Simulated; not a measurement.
# FeAlF5PtSe2, r2SCAN +U: a self-consistent calculation at fixed positions

Program: an electronic-structure code (development build), plane waves with its own PAW datasets. The cell is a stack of two films. It was generated, and needn't be a real material.

## Input

Lengths are in Å, energies in eV and positions fractional. Keys for the starting density, mixing and convergence are left out.

```yaml
crystal:
  lattice:
    - [6.661415, 0.027289, 0.01036]
    - [-1.459381, -4.185614, 0.00346]
    - [0.008805, -0.007765, 5.672312]
  atoms:
    - { symbol: Fe, position: [0.713099, 0.792216, 0.08606] }
    - { symbol: Al, position: [0.199845, 0.801562, 0.079309] }
    - { symbol: F, position: [0.288601, 0.084773, 0.325619] }
    - { symbol: F, position: [0.811281, 0.113848, 0.339019] }
    - { symbol: F, position: [0.032279, 0.61034, 0.322965] }
    - { symbol: F, position: [0.404955, 0.696858, 0.216759] }
    - { symbol: F, position: [0.690334, 0.5339, 0.432521] }
    - { symbol: Pt, position: [0.401362, 0.520343, 0.865267] }
    - { symbol: Se, position: [0.045251, 0.343695, 0.71777] }
    - { symbol: Se, position: [0.492663, 0.067469, 0.654675] }
kpoints:
  mp_grid: { grid: [3, 4, 3], shift: [0.5, 0.0, 0.5] }
magnetization:
  spin_polarized: true
scf:
  occupations: { method: fermi_dirac, width: 0.0345 }
hamiltonian:
  pseudopotentials: { kind: paw }
  xc: r2scan
  hubbard:
    projectors: all-electron-ortho-atomic
    sites: [{ species: Fe, l: d, u_eff: 5.16 }]
basis:
  ecutwfc: 500
```

## Result

- Free energy: -32561.8527 eV per cell, -3256.1853 eV per atom (its zero depends on the PAW datasets)
- Energy extrapolated to zero smearing: -32561.8450 eV per cell
- Valence electrons: 104
- k-points at the start of the run: 19
- Spin: collinear
- Total spin moment of the cell: about 2.7 μB

Electrons near each atom are the smooth valence density's integral over a sphere (radii in Å: Fe 1.40, Al 1.40, F 0.96, Pt 1.40, Se 1.40). The spheres may overlap, only waves up to 11 Å⁻¹ are summed, and the values aren't ionic charges. The spin moments are the program's own, from other spheres that don't overlap.

| Atom | Electrons | Spin moment, μB |
|---|---|---|
| Fe 1 | 15.08 | 3.40 |
| Al 2 | 3.35 | 0.00 |
| F 3 | 6.74 | -0.07 |
| F 4 | 6.68 | -0.02 |
| F 5 | 6.74 | -0.04 |
| F 6 | 6.81 | -0.02 |
| F 7 | 6.63 | -0.03 |
| Pt 8 | 17.20 | -0.19 |
| Se 9 | 14.74 | -0.27 |
| Se 10 | 14.64 | -0.23 |

Eigenvalues of the Hubbard occupation matrices (spin up; spin down):

- Fe 1 3d: 0.98 0.99 0.99 1.00 1.00; 0.03 0.04 0.05 0.09 0.96

Long-wave Fourier components of the smooth valence density, as its integral over the cell times exp(-iG·r), in electrons:

| h k l | d, Å | Re | Im |
|---|---|---|---|
| 1 0 0 | 6.281 | -16.6 | -0.78 |
| 0 0 1 | 5.672 | -1.22 | 2.15 |
| 1 0 1 | 4.218 | 6.12 | -5.83 |
| 1 0 -1 | 4.202 | -20.6 | 5.56 |
| 1 -1 0 | 4.181 | 1.47 | 19.1 |
| 0 1 0 | 4.180 | -8.25 | 3.30 |
| 0 1 1 | 3.369 | 13.9 | 9.33 |
| 1 -1 -1 | 3.366 | 28.8 | 22.6 |
| 1 -1 1 | 3.365 | 10.6 | 11.6 |
| 0 1 -1 | 3.360 | -29.0 | 25.7 |
| 2 0 0 | 3.140 | 7.42 | 5.94 |
| 2 -1 0 | 3.045 | -9.89 | 13.6 |
| 1 1 0 | 3.043 | -16.7 | -3.27 |
| 0 0 2 | 2.836 | -19.6 | 2.13 |

This state isn't known to be the ground state.
